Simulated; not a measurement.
# Se8Ge2Ag6, PBE: a self-consistent calculation at fixed positions

Program: an electronic-structure code (development build), plane waves with its own PAW datasets. The cell is a known structure type with other elements put in, at an estimated volume. It was generated, and needn't be a real material.

## Input

Lengths are in Å, energies in eV and positions fractional. Keys for the starting density, mixing and convergence are left out.

```yaml
crystal:
  lattice:
    - [7.761159, 0.0, 0.0]
    - [0.0, 6.722502, 0.0]
    - [0.0, 0.0, 6.438865]
  atoms:
    - { symbol: Se, position: [0.5, 0.35974, 0.13075] }
    - { symbol: Se, position: [0.0, 0.64026, 0.63075] }
    - { symbol: Se, position: [0.2565, 0.13423, 0.63259] }
    - { symbol: Se, position: [0.2435, 0.86577, 0.13259] }
    - { symbol: Se, position: [0.7435, 0.13423, 0.63259] }
    - { symbol: Se, position: [0.7565, 0.86577, 0.13259] }
    - { symbol: Ge, position: [0.5, 0.67035, 0.9906] }
    - { symbol: Ge, position: [0.0, 0.32965, 0.4906] }
    - { symbol: Ag, position: [0.5, 0.35189, 0.49937] }
    - { symbol: Ag, position: [0.0, 0.64811, 0.99937] }
    - { symbol: Se, position: [0.5, 0.68123, 0.65521] }
    - { symbol: Se, position: [0.0, 0.31877, 0.15521] }
    - { symbol: Ag, position: [0.2536, 0.17207, 0.9864] }
    - { symbol: Ag, position: [0.2464, 0.82793, 0.4864] }
    - { symbol: Ag, position: [0.7464, 0.17207, 0.9864] }
    - { symbol: Ag, position: [0.7536, 0.82793, 0.4864] }
kpoints:
  mp_grid: { grid: [3, 3, 3], shift: [0.0, 0.5, 0.5] }
magnetization:
  spin_polarized: false
scf:
  occupations: { method: gaussian, width: 0.2925 }
  lower_state_search: "off"
hamiltonian:
  pseudopotentials: { kind: paw }
  xc: pbe
basis:
  ecutwfc: 420
```

## Result

- Free energy: -97881.7846 eV per cell, -6117.6115 eV per atom (its zero depends on the PAW datasets)
- Energy extrapolated to zero smearing: -97881.6462 eV per cell
- Valence electrons: 270
- k-points at the start of the run: 8
- Spin: not polarised

Electrons near each atom are the smooth valence density's integral over a sphere (radii in Å: Se 1.40, Ge 1.40, Ag 1.40). The spheres may overlap, only waves up to 11 Å⁻¹ are summed, and the values aren't ionic charges.

| Atom | Electrons |
|---|---|
| Se 1 | 15.34 |
| Se 2 | 15.34 |
| Se 3 | 15.43 |
| Se 4 | 15.43 |
| Se 5 | 15.43 |
| Se 6 | 15.43 |
| Ge 7 | 13.26 |
| Ge 8 | 13.26 |
| Ag 9 | 18.32 |
| Ag 10 | 18.32 |
| Se 11 | 15.47 |
| Se 12 | 15.47 |
| Ag 13 | 18.54 |
| Ag 14 | 18.54 |
| Ag 15 | 18.54 |
| Ag 16 | 18.54 |

Long-wave Fourier components of the smooth valence density, as its integral over the cell times exp(-iG·r), in electrons:

| h k l | d, Å | Re | Im |
|---|---|---|---|
| 0 1 0 | 6.723 | 7.72 | 0.00 |
| 1 1 0 | 5.081 | 0.00 | 4.41 |
| 1 -1 0 | 5.081 | 0.00 | -4.41 |
| 1 0 1 | 4.955 | 5.40 | -5.64 |
| 1 0 -1 | 4.955 | 5.40 | 5.64 |
| 0 1 1 | 4.650 | -2.17 | -10.6 |
| 0 1 -1 | 4.650 | 2.17 | -10.6 |
| 1 1 1 | 3.989 | -1.94 | -3.47 |
| 1 1 -1 | 3.989 | -1.94 | 3.47 |
| 1 -1 1 | 3.989 | -1.94 | -3.47 |
| 1 -1 -1 | 3.989 | -1.94 | 3.47 |
| 2 0 0 | 3.881 | -7.48 | 0.00 |
| 0 2 0 | 3.361 | -74.0 | 0.00 |
| 2 1 0 | 3.361 | -107 | 0.00 |

This state isn't known to be the ground state.
